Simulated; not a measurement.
# V2O4, r2SCAN: a self-consistent calculation at fixed positions

Program: an electronic-structure code (development build), plane waves with its own PAW datasets. The cell is a known structure type with other elements put in, at an estimated volume. It was generated, and needn't be a real material.

## Input

Lengths are in Å, energies in eV and positions fractional. Keys for the starting density, mixing and convergence are left out.

```yaml
crystal:
  lattice:
    - [4.57234736, 0.0, 0.0]
    - [0.0, 4.57234736, 0.0]
    - [0.0, 0.0, 3.0056402]
  atoms:
    - { symbol: V, position: [0.0, 0.0, 0.0], spin: 1.0 }
    - { symbol: V, position: [0.5, 0.5, 0.5], spin: 1.0 }
    - { symbol: O, position: [0.304, 0.304, 0.0] }
    - { symbol: O, position: [0.696, 0.696, 0.0] }
    - { symbol: O, position: [0.804, 0.196, 0.5] }
    - { symbol: O, position: [0.196, 0.804, 0.5] }
kpoints:
  mp_grid: { grid: [4, 4, 6], shift: [0.0, 0.0, 0.0] }
magnetization:
  spin_polarized: true
scf:
  occupations: { method: fermi_dirac, width: 0.0137 }
hamiltonian:
  pseudopotentials: { kind: paw }
  xc: r2scan
basis:
  ecutwfc: 500
```

## Result

- Free energy: -8113.4533 eV per cell, -1352.2422 eV per atom (its zero depends on the PAW datasets)
- Energy extrapolated to zero smearing: -8113.4529 eV per cell
- Valence electrons: 50
- k-points at the start of the run: 24
- Spin: collinear
- Total spin moment of the cell: about 2.0 μB

Electrons near each atom are the smooth valence density's integral over a sphere (radii in Å: V 1.40, O 0.95). The spheres may overlap, only waves up to 11 Å⁻¹ are summed, and the values aren't ionic charges. The spin moments are the program's own, from other spheres that don't overlap.

| Atom | Electrons | Spin moment, μB |
|---|---|---|
| V 1 | 12.93 | 0.95 |
| V 2 | 12.93 | 0.95 |
| O 3 | 5.73 | -0.10 |
| O 4 | 5.73 | -0.10 |
| O 5 | 5.73 | -0.10 |
| O 6 | 5.73 | -0.10 |

Long-wave Fourier components of the smooth valence density, as its integral over the cell times exp(-iG·r), in electrons:

| h k l | d, Å | Re | Im |
|---|---|---|---|
| 1 1 0 | 3.233 | 19.1 | 0.00 |
| 1 -1 0 | 3.233 | 19.1 | 0.00 |
| 0 1 1 | 2.512 | 8.95 | 0.00 |
| 0 1 -1 | 2.512 | 8.95 | 0.00 |
| 1 0 1 | 2.512 | 8.95 | 0.00 |
| 1 0 -1 | 2.512 | 8.95 | 0.00 |
| 0 2 0 | 2.286 | 1.99 | 0.00 |
| 2 0 0 | 2.286 | 1.99 | 0.00 |
| 1 1 1 | 2.201 | -12.2 | 0.00 |
| 1 1 -1 | 2.201 | -12.2 | 0.00 |
| 1 -1 1 | 2.201 | 12.2 | 0.00 |
| 1 -1 -1 | 2.201 | 12.2 | 0.00 |
| 1 2 0 | 2.045 | 7.33 | 0.00 |
| 1 -2 0 | 2.045 | -7.33 | 0.00 |

This state isn't known to be the ground state.
